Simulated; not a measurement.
# Tl2Fe2O2, a composed functional: a self-consistent calculation at fixed positions

Program: an electronic-structure code (development build), plane waves with its own PAW datasets. The cell is a known structure type with other elements put in, at an estimated volume. It was generated, and needn't be a real material.

## Input

Lengths are in Å, energies in eV and positions fractional. Keys for the starting density, mixing and convergence are left out.

```yaml
crystal:
  lattice:
    - [0.0, 3.17591639, 0.0]
    - [5.64402621, -1.58795769, 0.0]
    - [1.56587298, 0.0, -5.28629939]
  atoms:
    - { symbol: Tl, position: [0.362, 0.724, 0.851] }
    - { symbol: Tl, position: [0.638, 0.276, 0.149] }
    - { symbol: Fe, position: [0.128, 0.256, 0.654] }
    - { symbol: Fe, position: [0.872, 0.744, 0.346] }
    - { symbol: O, position: [0.748, 0.496, 0.76] }
    - { symbol: O, position: [0.252, 0.504, 0.24] }
kpoints:
  mp_grid: { grid: [4, 2, 3], shift: [0, 0, 0] }
magnetization:
  spin_polarized: false
scf:
  occupations: { method: cold, width: 0.0415 }
hamiltonian:
  pseudopotentials: { kind: paw }
  xc:
    exchange: hjs_pbesol
    correlation: pbesol
    exx: { coeff: 0.16, omega: 0.192 }
basis:
  ecutwfc: 420
```

## Result

The hybrid ran on the mesh above. Its free energy and density were then corrected to a 6×4×4 mesh, by adding the change that a PBEsol run showed between the two meshes.

- Free energy: -32664.4408 eV per cell, -5444.0735 eV per atom (its zero depends on the PAW datasets)
- Valence electrons: 70
- k-points at the start of the run: 14
- Spin: not polarised

Electrons near each atom are the smooth valence density's integral over a sphere (radii in Å: Tl 1.40, Fe 1.40, O 0.95). The spheres may overlap, only waves up to 11 Å⁻¹ are summed, and the values aren't ionic charges.

| Atom | Electrons |
|---|---|
| Tl 1 | 11.53 |
| Tl 2 | 11.53 |
| Fe 3 | 15.10 |
| Fe 4 | 15.10 |
| O 5 | 5.69 |
| O 6 | 5.69 |

Long-wave Fourier components of the smooth valence density, as its integral over the cell times exp(-iG·r), in electrons:

| h k l | d, Å | Re | Im |
|---|---|---|---|
| 0 1 0 | 5.412 | -15.2 | 0.00 |
| 0 0 1 | 5.286 | -3.11 | 0.00 |
| 0 1 1 | 4.469 | 5.53 | 0.00 |
| 0 1 -1 | 3.337 | -9.25 | 0.00 |
| 1 0 0 | 3.047 | 6.68 | 0.00 |
| 1 -1 0 | 3.047 | 6.68 | 0.00 |
| 0 2 1 | 2.746 | 7.01 | 0.00 |
| 1 0 1 | 2.736 | -1.10 | 0.00 |
| 1 -1 -1 | 2.736 | -1.11 | 0.00 |
| 0 2 0 | 2.706 | -24.8 | 0.00 |
| 0 1 2 | 2.696 | -22.4 | 0.00 |
| 0 0 2 | 2.643 | -19.1 | 0.00 |
| 1 0 -1 | 2.553 | -23.9 | 0.00 |
| 1 -1 1 | 2.553 | -23.9 | 0.00 |

This state isn't known to be the ground state.
